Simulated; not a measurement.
# LaCuGa3, r2SCAN: a self-consistent calculation at fixed positions

Program: an electronic-structure code (development build), plane waves with its own PAW datasets. The cell is a known structure type with other elements put in, at an estimated volume. It was generated, and needn't be a real material.

## Input

Lengths are in Å, energies in eV and positions fractional. Keys for the starting density, mixing and convergence are left out.

```yaml
crystal:
  lattice:
    - [0.0, 4.213732, 0.0]
    - [4.213732, 0.0, 0.0]
    - [2.106866, 2.106866, -5.288214]
  atoms:
    - { symbol: La, position: [0.1352, 0.1352, 0.7296] }
    - { symbol: Cu, position: [0.52181, 0.52181, 0.95638] }
    - { symbol: Ga, position: [0.884, 0.384, 0.232] }
    - { symbol: Ga, position: [0.384, 0.884, 0.232] }
    - { symbol: Ga, position: [0.75099, 0.75099, 0.49802] }
kpoints:
  mp_grid: { grid: [5, 5, 4], shift: [0.0, 0.0, 0.5] }
magnetization:
  spin_polarized: false
scf:
  occupations: { method: fermi_dirac, width: 0.0302 }
  lower_state_search: "off"
hamiltonian:
  pseudopotentials: { kind: paw }
  xc: r2scan
basis:
  ecutwfc: 500
```

## Result

- Free energy: -24269.6142 eV per cell, -4853.9228 eV per atom (its zero depends on the PAW datasets)
- Energy extrapolated to zero smearing: -24269.6126 eV per cell
- Valence electrons: 69
- k-points at the start of the run: 30
- Spin: not polarised

Electrons near each atom are the smooth valence density's integral over a sphere (radii in Å: La 1.40, Cu 1.40, Ga 1.40). The spheres may overlap, only waves up to 11 Å⁻¹ are summed, and the values aren't ionic charges.

| Atom | Electrons |
|---|---|
| La 1 | 8.17 |
| Cu 2 | 18.79 |
| Ga 3 | 12.22 |
| Ga 4 | 12.22 |
| Ga 5 | 12.44 |

Long-wave Fourier components of the smooth valence density, as its integral over the cell times exp(-iG·r), in electrons:

| h k l | d, Å | Re | Im |
|---|---|---|---|
| 0 0 1 | 5.288 | 6.91 | -10.4 |
| 0 1 0 | 3.914 | -12.1 | 8.22 |
| 0 1 1 | 3.914 | -12.1 | -8.23 |
| 1 0 0 | 3.914 | -12.1 | 8.22 |
| 1 0 1 | 3.914 | -12.1 | -8.23 |
| 1 1 1 | 2.980 | 9.28 | 0.00 |
| 1 -1 0 | 2.980 | 9.28 | 0.00 |
| 0 1 2 | 2.704 | -15.5 | 4.86 |
| 0 1 -1 | 2.704 | -15.5 | -4.86 |
| 1 0 2 | 2.704 | -15.5 | 4.86 |
| 1 0 -1 | 2.704 | -15.5 | -4.86 |
| 0 0 2 | 2.644 | 0.76 | 2.79 |
| 1 1 0 | 2.596 | 2.40 | -23.1 |
| 1 1 2 | 2.596 | 2.40 | 23.1 |

This state isn't known to be the ground state.
